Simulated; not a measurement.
# H8Cl2N4Zn, r2SCAN: a self-consistent calculation at fixed positions

Program: an electronic-structure code (development build), plane waves with its own PAW datasets. The cell is strained, with displaced atoms. It was generated, and needn't be a real material.

## Input

Lengths are in Å, energies in eV and positions fractional. Keys for the starting density, mixing and convergence are left out.

```yaml
crystal:
  lattice:
    - [4.463303, 3.888898, 0.002533]
    - [4.462616, -3.888118, 0.013524]
    - [1.090791, 0.005618, -3.979639]
  atoms:
    - { symbol: H, position: [0.316811, 0.995363, 0.472919] }
    - { symbol: H, position: [0.999529, 0.676528, 0.532443] }
    - { symbol: H, position: [0.66796, 0.014675, 0.528257] }
    - { symbol: H, position: [0.986049, 0.321265, 0.457365] }
    - { symbol: Cl, position: [0.292954, 0.301993, 0.986833] }
    - { symbol: Cl, position: [0.720122, 0.712029, 0.994377] }
    - { symbol: "N", position: [0.241978, 0.865975, 0.609626] }
    - { symbol: "N", position: [0.142789, 0.76087, 0.372472] }
    - { symbol: "N", position: [0.760248, 0.145667, 0.372193] }
    - { symbol: "N", position: [0.856616, 0.243245, 0.635816] }
    - { symbol: H, position: [0.383511, 0.719341, 0.672747] }
    - { symbol: H, position: [0.264349, 0.61026, 0.336734] }
    - { symbol: H, position: [0.617926, 0.269757, 0.327275] }
    - { symbol: H, position: [0.722907, 0.394539, 0.659022] }
    - { symbol: Zn, position: [0.005173, 0.988407, 0.002587] }
kpoints:
  mp_grid: { grid: [3, 3, 5], shift: [0.0, 0.5, 0.0] }
magnetization:
  spin_polarized: false
scf:
  occupations: { method: fermi_dirac, width: 0.0137 }
  lower_state_search: "off"
hamiltonian:
  pseudopotentials: { kind: paw }
  xc: r2scan
basis:
  ecutwfc: 500
```

## Result

- Free energy: -7164.6935 eV per cell, -477.6462 eV per atom (its zero depends on the PAW datasets)
- Energy extrapolated to zero smearing: -7164.6935 eV per cell
- Valence electrons: 54
- k-points at the start of the run: 23
- Spin: not polarised

Electrons near each atom are the smooth valence density's integral over a sphere (radii in Å: H 0.66, Cl 1.28, N 1.02, Zn 1.40). The spheres may overlap, only waves up to 11 Å⁻¹ are summed, and the values aren't ionic charges.

| Atom | Electrons |
|---|---|
| H 1 | 1.08 |
| H 2 | 0.86 |
| H 3 | 0.92 |
| H 4 | 0.93 |
| Cl 5 | 6.23 |
| Cl 6 | 6.25 |
| N 7 | 5.39 |
| N 8 | 5.34 |
| N 9 | 5.31 |
| N 10 | 5.26 |
| H 11 | 0.75 |
| H 12 | 0.85 |
| H 13 | 0.89 |
| H 14 | 0.80 |
| Zn 15 | 11.47 |

Long-wave Fourier components of the smooth valence density, as its integral over the cell times exp(-iG·r), in electrons:

| h k l | d, Å | Re | Im |
|---|---|---|---|
| 0 1 0 | 5.774 | 13.0 | 0.63 |
| 1 0 0 | 5.770 | 13.6 | -0.17 |
| 1 1 0 | 4.306 | 15.2 | 0.83 |
| 0 0 1 | 3.982 | 4.16 | 0.17 |
| 1 -1 0 | 3.889 | 4.35 | -1.30 |
| 1 0 1 | 3.590 | 4.06 | -0.19 |
| 0 1 1 | 3.582 | 3.94 | 0.15 |
| 1 1 1 | 3.403 | 0.50 | 0.45 |
| 0 1 -1 | 3.040 | 1.88 | 0.93 |
| 1 0 -1 | 3.034 | 3.11 | 0.40 |
| 0 2 0 | 2.887 | -5.60 | 1.84 |
| 2 0 0 | 2.885 | -6.25 | -0.02 |
| 1 -1 1 | 2.786 | 22.2 | 0.11 |
| 1 -1 -1 | 2.778 | 22.4 | -0.85 |

This state isn't known to be the ground state.
